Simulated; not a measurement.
# K2TeBr6, r2SCAN: a self-consistent calculation at fixed positions

Program: an electronic-structure code (development build), plane waves with its own PAW datasets. The cell is strained, with displaced atoms. It was generated, and needn't be a real material.

## Input

Lengths are in Å, energies in eV and positions fractional. Keys for the starting density, mixing and convergence are left out.

```yaml
crystal:
  lattice:
    - [0.130738, 5.33269, 5.282079]
    - [5.357216, 0.124335, 5.288481]
    - [5.329842, 5.311718, 0.15171]
  atoms:
    - { symbol: K, position: [0.257391, 0.199352, 0.266005] }
    - { symbol: K, position: [0.720518, 0.784961, 0.718133] }
    - { symbol: Te, position: [0.989228, 0.026856, 0.986029] }
    - { symbol: Br, position: [0.735914, 0.256781, 0.257777] }
    - { symbol: Br, position: [0.24364, 0.767755, 0.252094] }
    - { symbol: Br, position: [0.269175, 0.732442, 0.75839] }
    - { symbol: Br, position: [0.722228, 0.249364, 0.766566] }
    - { symbol: Br, position: [0.260494, 0.229397, 0.752917] }
    - { symbol: Br, position: [0.773017, 0.755784, 0.22839] }
kpoints:
  mp_grid: { grid: [3, 3, 3], shift: [0.0, 0.5, 0.5] }
magnetization:
  spin_polarized: false
scf:
  occupations: { method: fermi_dirac }
  lower_state_search: "off"
hamiltonian:
  pseudopotentials: { kind: paw }
  xc: r2scan
basis:
  ecutwfc: 500
```

## Result

- Free energy: -26846.4641 eV per cell, -2982.9405 eV per atom (its zero depends on the PAW datasets)
- Energy extrapolated to zero smearing: -26846.4641 eV per cell
- Valence electrons: 76
- k-points at the start of the run: 14
- Spin: not polarised

Electrons near each atom are the smooth valence density's integral over a sphere (radii in Å: K 1.40, Te 1.40, Br 1.40). The spheres may overlap, only waves up to 11 Å⁻¹ are summed, and the values aren't ionic charges.

| Atom | Electrons |
|---|---|
| K 1 | 7.78 |
| K 2 | 7.79 |
| Te 3 | 13.99 |
| Br 4 | 6.09 |
| Br 5 | 6.09 |
| Br 6 | 6.08 |
| Br 7 | 6.12 |
| Br 8 | 6.18 |
| Br 9 | 6.16 |

Long-wave Fourier components of the smooth valence density, as its integral over the cell times exp(-iG·r), in electrons:

| h k l | d, Å | Re | Im |
|---|---|---|---|
| 1 1 1 | 6.218 | 13.5 | -0.19 |
| 0 1 0 | 6.025 | 17.9 | -1.91 |
| 1 0 0 | 6.016 | 10.2 | 0.60 |
| 0 0 1 | 5.982 | 12.6 | 1.00 |
| 0 1 1 | 5.276 | 9.32 | -2.34 |
| 1 0 1 | 5.258 | 9.64 | -1.36 |
| 1 1 0 | 5.206 | 9.47 | -1.58 |
| 1 2 1 | 3.762 | 13.7 | -0.33 |
| 1 1 2 | 3.760 | 14.2 | 5.04 |
| 2 1 1 | 3.751 | 14.2 | 3.03 |
| 1 -1 0 | 3.689 | 13.5 | 0.70 |
| 1 0 -1 | 3.652 | 14.5 | 2.27 |
| 0 1 -1 | 3.650 | 13.2 | -2.02 |
| 1 2 2 | 3.228 | 11.0 | -0.47 |

This state isn't known to be the ground state.
